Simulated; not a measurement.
# SbMgAg, PBE: a self-consistent calculation at fixed positions

Program: an electronic-structure code (development build), plane waves with its own PAW datasets. The cell is a known structure type with other elements put in, at an estimated volume. It was generated, and needn't be a real material.

## Input

Lengths are in Å, energies in eV and positions fractional. Keys for the starting density, mixing and convergence are left out.

```yaml
crystal:
  lattice:
    - [0.0, 3.195488, 3.195488]
    - [3.195488, 0.0, 3.195488]
    - [3.195488, 3.195488, 0.0]
  atoms:
    - { symbol: Sb, position: [0.0, 0.0, 0.0] }
    - { symbol: Mg, position: [0.5, 0.5, 0.5] }
    - { symbol: Ag, position: [0.25, 0.25, 0.25] }
kpoints:
  mp_grid: { grid: [5, 5, 5], shift: [0.0, 0.0, 0.0] }
magnetization:
  spin_polarized: false
scf:
  occupations: { method: cold, width: 0.1843 }
  lower_state_search: "off"
hamiltonian:
  pseudopotentials: { kind: paw }
  xc: pbe
basis:
  ecutwfc: 420
```

## Result

- Free energy: -15999.3876 eV per cell, -5333.1292 eV per atom (its zero depends on the PAW datasets)
- Energy extrapolated to zero smearing: -15999.3876 eV per cell
- Valence electrons: 44
- k-points at the start of the run: 10
- Spin: not polarised

Electrons near each atom are the smooth valence density's integral over a sphere (radii in Å: Sb 1.40, Mg 1.40, Ag 1.40). The spheres may overlap, only waves up to 11 Å⁻¹ are summed, and the values aren't ionic charges.

| Atom | Electrons |
|---|---|
| Sb 1 | 13.23 |
| Mg 2 | 8.92 |
| Ag 3 | 18.30 |

Long-wave Fourier components of the smooth valence density, as the integral over the cell of the density times exp(-iG·r), in electrons:

| h k l | d, Å | Re | Im |
|---|---|---|---|
| 0 0 1 | 3.690 | 2.68 | -14.3 |
| 0 1 0 | 3.690 | 2.68 | -14.3 |
| 1 0 0 | 3.690 | 2.68 | -14.3 |
| 1 1 1 | 3.690 | 2.68 | 14.3 |
| 0 1 1 | 3.196 | 3.43 | 0.00 |
| 1 0 1 | 3.196 | 3.43 | 0.00 |
| 1 1 0 | 3.196 | 3.43 | 0.00 |
| 0 1 -1 | 2.260 | 22.5 | 0.00 |
| 1 0 -1 | 2.260 | 22.5 | 0.00 |
| 1 1 2 | 2.260 | 22.5 | 0.00 |
| 1 -1 0 | 2.260 | 22.5 | 0.00 |
| 1 2 1 | 2.260 | 22.5 | 0.00 |
| 2 1 1 | 2.260 | 22.5 | 0.00 |
| 0 1 2 | 1.927 | -0.06 | 7.83 |

This state isn't known to be the ground state.
